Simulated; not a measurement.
# O4Cr2, r2SCAN: a self-consistent calculation at fixed positions

Program: an electronic-structure code (development build), plane waves with its own PAW datasets. The cell is a known structure type with other elements put in, at an estimated volume. It was generated, and needn't be a real material.

## Input

Lengths are in Å, energies in eV and positions fractional. Keys for the starting density, mixing and convergence are left out.

```yaml
crystal:
  lattice:
    - [4.551348, 0.0, 0.0]
    - [0.0, 4.551348, 0.0]
    - [0.0, 0.0, 2.934927]
  atoms:
    - { symbol: O, position: [0.3053, 0.3053, 0.0] }
    - { symbol: O, position: [0.1947, 0.8053, 0.5] }
    - { symbol: O, position: [0.6947, 0.6947, 0.0] }
    - { symbol: O, position: [0.8053, 0.1947, 0.5] }
    - { symbol: Cr, position: [0.0, 0.0, 0.0] }
    - { symbol: Cr, position: [0.5, 0.5, 0.5] }
kpoints:
  mp_grid: { grid: [4, 4, 6], shift: [0.0, 0.0, 0.0] }
magnetization:
  spin_polarized: true
  magnetic_field: -320.23
scf:
  occupations: { method: fermi_dirac, width: 0.0834 }
hamiltonian:
  pseudopotentials: { kind: paw }
  xc: r2scan
basis:
  ecutwfc: 500
```

## Result

- Free energy: -9042.3272 eV per cell, -1507.0545 eV per atom (its zero depends on the PAW datasets)
- Energy extrapolated to zero smearing: -9042.3110 eV per cell
- Valence electrons: 52
- k-points at the start of the run: 24
- Spin: collinear
- Total spin moment of the cell: about -4.0 μB

Electrons near each atom are the smooth valence density's integral over a sphere (radii in Å: O 0.95, Cr 1.40). The spheres may overlap, only waves up to 11 Å⁻¹ are summed, and the values aren't ionic charges. The spin moments are the program's own, from other spheres that don't overlap.

| Atom | Electrons | Spin moment, μB |
|---|---|---|
| O 1 | 5.72 | 0.15 |
| O 2 | 5.72 | 0.15 |
| O 3 | 5.72 | 0.15 |
| O 4 | 5.72 | 0.15 |
| Cr 5 | 14.28 | -1.93 |
| Cr 6 | 14.28 | -1.93 |

Long-wave Fourier components of the smooth valence density, as its integral over the cell times exp(-iG·r), in electrons:

| h k l | d, Å | Re | Im |
|---|---|---|---|
| 1 1 0 | 3.218 | 21.2 | 0.00 |
| 1 -1 0 | 3.218 | 21.2 | 0.00 |
| 0 1 1 | 2.467 | 10.7 | 0.00 |
| 0 1 -1 | 2.467 | 10.7 | 0.00 |
| 1 0 1 | 2.467 | 10.7 | 0.00 |
| 1 0 -1 | 2.467 | 10.7 | 0.00 |
| 0 2 0 | 2.276 | 4.11 | 0.00 |
| 2 0 0 | 2.276 | 4.11 | 0.00 |
| 1 1 1 | 2.169 | -11.8 | 0.00 |
| 1 1 -1 | 2.169 | -11.8 | 0.00 |
| 1 -1 1 | 2.169 | 11.8 | 0.00 |
| 1 -1 -1 | 2.169 | 11.8 | 0.00 |
| 1 2 0 | 2.035 | 7.52 | 0.00 |
| 1 -2 0 | 2.035 | -7.52 | 0.00 |

This state isn't known to be the ground state.
